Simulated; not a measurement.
# TiSe2Li, r2SCAN0: a self-consistent calculation at fixed positions

Program: an electronic-structure code (development build), plane waves with its own PAW datasets. The cell is a known structure type with other elements put in, then strained and with its atoms displaced. It was generated, and needn't be a real material.

## Input

Lengths are in Å, energies in eV and positions fractional. Keys for the starting density, mixing and convergence are left out.

```yaml
crystal:
  lattice:
    - [3.455357, -0.022508, -0.002191]
    - [-1.74717, 3.002361, 0.005818]
    - [-0.003664, 0.009119, 5.755172]
  atoms:
    - { symbol: Ti, position: [0.022576, 0.000561, 0.996369], spin: 1.0 }
    - { symbol: Se, position: [0.307711, 0.656523, 0.224688] }
    - { symbol: Se, position: [0.621015, 0.338517, 0.776666] }
    - { symbol: Li, position: [0.057402, 0.053706, 0.501559] }
kpoints:
  mp_grid: { grid: [6, 6, 3], shift: [0, 0, 0] }
magnetization:
  spin_polarized: true
scf:
  occupations: { method: fermi_dirac }
hamiltonian:
  pseudopotentials: { kind: paw }
  xc: r2scan0
basis:
  ecutwfc: 500
```

## Result

- Free energy: -13666.7565 eV per cell, -3416.6891 eV per atom (its zero depends on the PAW datasets)
- Energy extrapolated to zero smearing: -13666.7564 eV per cell
- Valence electrons: 47
- k-points at the start of the run: 56
- Spin: collinear
- Total spin moment of the cell: about 1.0 μB

Electrons near each atom are the smooth valence density's integral over a sphere (radii in Å: Ti 1.40, Se 1.40, Li 1.40). The spheres may overlap, only waves up to 11 Å⁻¹ are summed, and the values aren't ionic charges. The spin moments are the program's own, from other spheres that don't overlap.

| Atom | Electrons | Spin moment, μB |
|---|---|---|
| Ti 1 | 11.72 | 0.67 |
| Se 2 | 15.53 | -0.01 |
| Se 3 | 15.61 | -0.01 |
| Li 4 | 3.13 | 0.01 |

Long-wave Fourier components of the smooth valence density, as the integral over the cell of the density times exp(-iG·r), in electrons:

| h k l | d, Å | Re | Im |
|---|---|---|---|
| 0 0 1 | 5.755 | 12.3 | 0.23 |
| 1 -1 0 | 3.009 | 0.55 | -2.92 |
| 0 1 0 | 2.991 | -2.77 | -0.85 |
| 1 0 0 | 2.975 | -2.82 | -4.44 |
| 0 0 2 | 2.878 | -11.4 | 0.46 |
| 1 -1 -1 | 2.669 | -14.4 | -5.21 |
| 1 -1 1 | 2.664 | 21.4 | 2.73 |
| 0 1 1 | 2.657 | 19.9 | 0.91 |
| 0 1 -1 | 2.651 | -13.5 | 0.02 |
| 1 0 1 | 2.643 | -12.9 | -4.17 |
| 1 0 -1 | 2.642 | 19.1 | 2.86 |
| 1 -1 -2 | 2.082 | 7.71 | -0.66 |
| 0 1 2 | 2.077 | 19.1 | -0.23 |
| 1 -1 2 | 2.077 | 17.2 | 1.68 |

This state isn't known to be the ground state.
